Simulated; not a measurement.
# LiO3, PBE with spin-orbit coupling: a self-consistent calculation at fixed positions

Program: an electronic-structure code (development build), plane waves with its own PAW datasets. The cell matches entry 1514091 of the Crystallography Open Database, at 0.981 times its volume per atom.

## Input

Lengths are in Å, energies in eV and positions fractional. Keys for the starting density, mixing and convergence are left out.

```yaml
crystal:
  lattice:
    - [-1.51690083, 2.44999606, 2.58215971]
    - [1.51690083, -2.44999606, 2.58215971]
    - [1.51690083, 2.44999606, -2.58215971]
  atoms:
    - { symbol: Li, position: [0.5139, 0.5139, 0.0] }
    - { symbol: O, position: [0.0221, 0.0221, 0.0] }
    - { symbol: O, position: [0.1024, 0.8721, 0.2303] }
    - { symbol: O, position: [0.6418, 0.8721, 0.7697] }
kpoints:
  mp_grid: { grid: [5, 7, 7], shift: [0.0, 0.5, 0.5] }
magnetization:
  noncollinear: true
  spin_orbit: true
scf:
  occupations: { method: gaussian, width: 0.2863 }
hamiltonian:
  pseudopotentials: { kind: paw_fr }
  xc: pbe
basis:
  ecutwfc: 420
```

## Result

- Free energy: -1901.9732 eV per cell, -475.4933 eV per atom (its zero depends on the PAW datasets)
- Energy extrapolated to zero smearing: -1901.9399 eV per cell
- Valence electrons: 21
- k-points at the start of the run: 123
- Spin: spinor wavefunctions, with every site's spin moment under 0.01 μB

Electrons near each atom are the smooth valence density's integral over a sphere (radii in Å: Li 1.40, O 0.95). The spheres may overlap, only waves up to 11 Å⁻¹ are summed, and the values aren't ionic charges.

| Atom | Electrons |
|---|---|
| Li 1 | 3.10 |
| O 2 | 5.87 |
| O 3 | 5.73 |
| O 4 | 5.73 |

Long-wave Fourier components of the smooth valence density, as the integral over the cell of the density times exp(-iG·r), in electrons:

| h k l | d, Å | Re | Im |
|---|---|---|---|
| 0 1 -1 | 3.555 | 3.23 | 0.33 |
| 1 0 0 | 3.555 | 3.23 | 0.33 |
| 0 1 0 | 2.616 | 7.38 | 5.23 |
| 1 0 -1 | 2.616 | 7.38 | 5.23 |
| 1 1 -1 | 2.582 | 4.88 | 6.27 |
| 0 0 1 | 2.579 | 6.33 | 0.00 |
| 1 -1 0 | 2.579 | 6.33 | 0.00 |
| 1 -1 1 | 2.450 | -2.10 | 0.00 |
| 0 2 -1 | 1.825 | 3.57 | -0.47 |
| 1 1 0 | 1.825 | 3.57 | -0.47 |
| 1 1 -2 | 1.825 | 3.57 | -0.47 |
| 2 0 -1 | 1.825 | 3.57 | -0.47 |
| 0 1 -2 | 1.788 | -2.36 | -3.82 |
| 1 0 1 | 1.788 | -2.36 | -3.82 |

This state isn't known to be the ground state.
